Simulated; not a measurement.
# O2, r2SCAN: a self-consistent calculation at fixed positions

Program: an electronic-structure code (development build), plane waves with its own PAW datasets. The system is an isolated atom, molecule or cluster in a periodic box.

## Input

Lengths are in Å, energies in eV and positions fractional. Keys for the starting density, mixing and convergence are left out.

```yaml
crystal:
  lattice:
    - [10.158795, 0.0, 0.0]
    - [0.0, 10.37176, 0.0]
    - [0.0, 0.0, 11.526379]
  atoms:
    - { symbol: O, position: [0.566145, 0.877197, 0.264366] }
    - { symbol: O, position: [0.632587, 0.939132, 0.187328] }
kpoints:
  mp_grid: { grid: [1, 1, 1], shift: [0.0, 0.0, 0.0] }
magnetization:
  spin_polarized: false
scf:
  occupations: { method: fermi_dirac, width: 0.0439 }
  lower_state_search: "off"
hamiltonian:
  pseudopotentials: { kind: paw }
  xc: r2scan
basis:
  ecutwfc: 500
```

## Result

- Free energy: -1130.1967 eV per cell, -565.0984 eV per atom (its zero depends on the PAW datasets)
- Energy extrapolated to zero smearing: -1130.1359 eV per cell
- Valence electrons: 12
- k-points at the start of the run: 1
- Spin: not polarised

Electrons near each atom are the smooth valence density's integral over a sphere (radii in Å: O 0.95). The spheres may overlap, only waves up to 11 Å⁻¹ are summed, and the values aren't ionic charges.

| Atom | Electrons |
|---|---|
| O 1 | 5.67 |
| O 2 | 5.67 |

Long-wave Fourier components of the smooth valence density, as its integral over the cell times exp(-iG·r), in electrons:

| h k l | d, Å | Re | Im |
|---|---|---|---|
| 0 0 1 | 11.526 | 1.72 | -11.2 |
| 0 1 0 | 10.372 | 9.55 | 6.22 |
| 1 0 0 | 10.159 | -9.21 | 6.64 |
| 0 1 1 | 7.710 | 7.54 | -8.44 |
| 0 1 -1 | 7.710 | -4.23 | 9.35 |
| 1 0 1 | 7.621 | 5.15 | 10.1 |
| 1 0 -1 | 7.621 | -7.13 | -7.26 |
| 1 1 0 | 7.258 | -10.3 | 0.49 |
| 1 -1 0 | 7.258 | -4.06 | 10.5 |
| 1 1 1 | 6.141 | -1.13 | 10.8 |
| 1 1 -1 | 6.141 | -1.73 | -8.56 |
| 1 -1 1 | 6.141 | 9.26 | 5.32 |
| 1 -1 -1 | 6.141 | -10.4 | -2.29 |
| 0 0 2 | 5.763 | -9.14 | -2.86 |

This state isn't known to be the ground state.
